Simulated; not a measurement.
# Y2Cl11Li2Cs4, PBE: a self-consistent calculation at fixed positions

Program: an electronic-structure code (development build), plane waves with its own PAW datasets. The cell is a crystal's, with a point defect. It was generated, and needn't be a real material.

## Input

Lengths are in Å, energies in eV and positions fractional. Keys for the starting density, mixing and convergence are left out.

```yaml
crystal:
  lattice:
    - [-5.31255, 10.463992, 5.015708]
    - [5.211951, -0.153617, 5.222343]
    - [5.222531, 5.269085, -0.164197]
  atoms:
    - { symbol: "Y", position: [0.997963, 0.018522, 0.009405] }
    - { symbol: "Y", position: [0.509466, 0.498865, 0.000787] }
    - { symbol: Cl, position: [0.369534, 0.590263, 0.261621] }
    - { symbol: Cl, position: [0.883039, 0.124064, 0.26123] }
    - { symbol: Cl, position: [0.126822, 0.853389, 0.257361] }
    - { symbol: Cl, position: [0.119594, 0.86721, 0.767062] }
    - { symbol: Cl, position: [0.623761, 0.373109, 0.757946] }
    - { symbol: Cl, position: [0.375977, 0.63706, 0.729004] }
    - { symbol: Cl, position: [0.87523, 0.125144, 0.744389] }
    - { symbol: Cl, position: [0.125836, 0.378071, 0.726726] }
    - { symbol: Cl, position: [0.625817, 0.865022, 0.753317] }
    - { symbol: Cl, position: [0.38216, 0.109816, 0.251854] }
    - { symbol: Cl, position: [0.875313, 0.623865, 0.262241] }
    - { symbol: Li, position: [0.252092, 0.747847, 0.481558] }
    - { symbol: Li, position: [0.760632, 0.257626, 0.489469] }
    - { symbol: Cs, position: [0.129246, 0.383071, 0.250401] }
    - { symbol: Cs, position: [0.614353, 0.871245, 0.254225] }
    - { symbol: Cs, position: [0.372933, 0.125318, 0.758537] }
    - { symbol: Cs, position: [0.876072, 0.616516, 0.76463] }
kpoints:
  mp_grid: { grid: [2, 3, 3], shift: [0.0, 0.5, 0.0] }
magnetization:
  spin_polarized: false
scf:
  occupations: { method: fermi_dirac }
  lower_state_search: "off"
hamiltonian:
  pseudopotentials: { kind: paw }
  xc: pbe
basis:
  ecutwfc: 420
```

## Result

- Free energy: -42702.2715 eV per cell, -2247.4880 eV per atom (its zero depends on the PAW datasets)
- Energy extrapolated to zero smearing: -42702.2173 eV per cell
- Valence electrons: 141
- k-points at the start of the run: 10
- Spin: not polarised

Electrons near each atom are the smooth valence density's integral over a sphere (radii in Å: Y 1.40, Cl 1.28, Li 1.40, Cs 1.40). The spheres may overlap, only waves up to 11 Å⁻¹ are summed, and the values aren't ionic charges.

| Atom | Electrons |
|---|---|
| Y 1 | 8.83 |
| Y 2 | 8.84 |
| Cl 3 | 6.26 |
| Cl 4 | 6.28 |
| Cl 5 | 6.24 |
| Cl 6 | 6.23 |
| Cl 7 | 6.26 |
| Cl 8 | 6.22 |
| Cl 9 | 6.24 |
| Cl 10 | 6.25 |
| Cl 11 | 6.25 |
| Cl 12 | 6.24 |
| Cl 13 | 6.24 |
| Li 14 | 2.53 |
| Li 15 | 2.47 |
| Cs 16 | 6.69 |
| Cs 17 | 6.68 |
| Cs 18 | 6.68 |
| Cs 19 | 6.68 |

Long-wave Fourier components of the smooth valence density, as its integral over the cell times exp(-iG·r), in electrons:

| h k l | d, Å | Re | Im |
|---|---|---|---|
| 1 0 0 | 12.020 | 4.74 | -4.85 |
| 1 0 1 | 6.447 | -5.57 | -2.68 |
| 0 1 0 | 6.404 | 2.15 | 4.15 |
| 0 1 1 | 6.265 | 5.29 | -4.60 |
| 0 0 1 | 6.185 | 10.8 | 4.91 |
| 1 -1 0 | 6.168 | 11.1 | 6.54 |
| 2 0 0 | 6.010 | 13.9 | 5.54 |
| 1 1 1 | 5.933 | 13.6 | 4.20 |
| 2 0 1 | 5.284 | 24.9 | -3.10 |
| 1 1 0 | 5.247 | 13.5 | -0.51 |
| 1 -1 -1 | 5.242 | 13.6 | -3.45 |
| 2 -1 0 | 4.877 | -3.90 | -0.94 |
| 1 0 -1 | 4.875 | 4.27 | 5.28 |
| 2 1 1 | 4.705 | -4.01 | -6.55 |

This state isn't known to be the ground state.
